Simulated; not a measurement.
# Br6Cr2Sr2, PBE: a self-consistent calculation at fixed positions

Program: an electronic-structure code (development build), plane waves with its own PAW datasets. The cell is a known structure type with other elements put in, then strained and with its atoms displaced. It was generated, and needn't be a real material.

## Input

Lengths are in Å, energies in eV and positions fractional. Keys for the starting density, mixing and convergence are left out.

```yaml
crystal:
  lattice:
    - [3.554505, 6.18891, 0.018929]
    - [-3.603339, 6.217104, 0.00902]
    - [0.008496, 0.013835, 6.105927]
  atoms:
    - { symbol: Br, position: [0.160767, 0.671175, 0.269662] }
    - { symbol: Br, position: [0.317209, 0.839929, 0.77228] }
    - { symbol: Br, position: [0.166415, 0.156445, 0.273394] }
    - { symbol: Br, position: [0.839959, 0.320396, 0.770199] }
    - { symbol: Br, position: [0.677223, 0.16076, 0.27855] }
    - { symbol: Br, position: [0.836462, 0.837717, 0.766589] }
    - { symbol: Cr, position: [0.007414, 0.994879, 0.998125] }
    - { symbol: Cr, position: [9.7e-05, 0.982282, 0.488042] }
    - { symbol: Sr, position: [0.328205, 0.332268, 0.749279] }
    - { symbol: Sr, position: [0.670734, 0.655988, 0.261815] }
kpoints:
  mp_grid: { grid: [3, 3, 3], shift: [0.0, 0.0, 0.0] }
magnetization:
  spin_polarized: false
scf:
  occupations: { method: fermi_dirac }
  lower_state_search: "off"
hamiltonian:
  pseudopotentials: { kind: paw }
  xc: pbe
basis:
  ecutwfc: 420
```

## Result

- Free energy: -30549.5343 eV per cell, -3054.9534 eV per atom (its zero depends on the PAW datasets)
- Energy extrapolated to zero smearing: -30549.3571 eV per cell
- Valence electrons: 90
- k-points at the start of the run: 14
- Spin: not polarised

Electrons near each atom are the smooth valence density's integral over a sphere (radii in Å: Br 1.40, Cr 1.40, Sr 1.40). The spheres may overlap, only waves up to 11 Å⁻¹ are summed, and the values aren't ionic charges.

| Atom | Electrons |
|---|---|
| Br 1 | 6.21 |
| Br 2 | 6.21 |
| Br 3 | 6.16 |
| Br 4 | 6.15 |
| Br 5 | 6.19 |
| Br 6 | 6.17 |
| Cr 7 | 13.50 |
| Cr 8 | 13.56 |
| Sr 9 | 7.88 |
| Sr 10 | 7.88 |

Long-wave Fourier components of the smooth valence density, as its integral over the cell times exp(-iG·r), in electrons:

| h k l | d, Å | Re | Im |
|---|---|---|---|
| 0 1 0 | 6.221 | 24.1 | 1.46 |
| 1 1 0 | 6.203 | 24.3 | 1.08 |
| 1 0 0 | 6.179 | 24.8 | -0.77 |
| 0 0 1 | 6.106 | -1.02 | -0.71 |
| 1 1 1 | 4.361 | -3.12 | -3.23 |
| 0 1 -1 | 4.358 | -3.42 | 0.17 |
| 0 1 1 | 4.357 | 3.77 | -0.26 |
| 1 0 1 | 4.353 | 4.05 | -0.70 |
| 1 1 -1 | 4.341 | 3.86 | -1.33 |
| 1 0 -1 | 4.333 | -3.48 | 0.23 |
| 1 2 0 | 3.593 | 24.0 | 2.88 |
| 1 -1 0 | 3.579 | 24.1 | -2.53 |
| 2 1 0 | 3.568 | 24.1 | 0.91 |
| 0 2 0 | 3.111 | 6.07 | 2.18 |

This state isn't known to be the ground state.
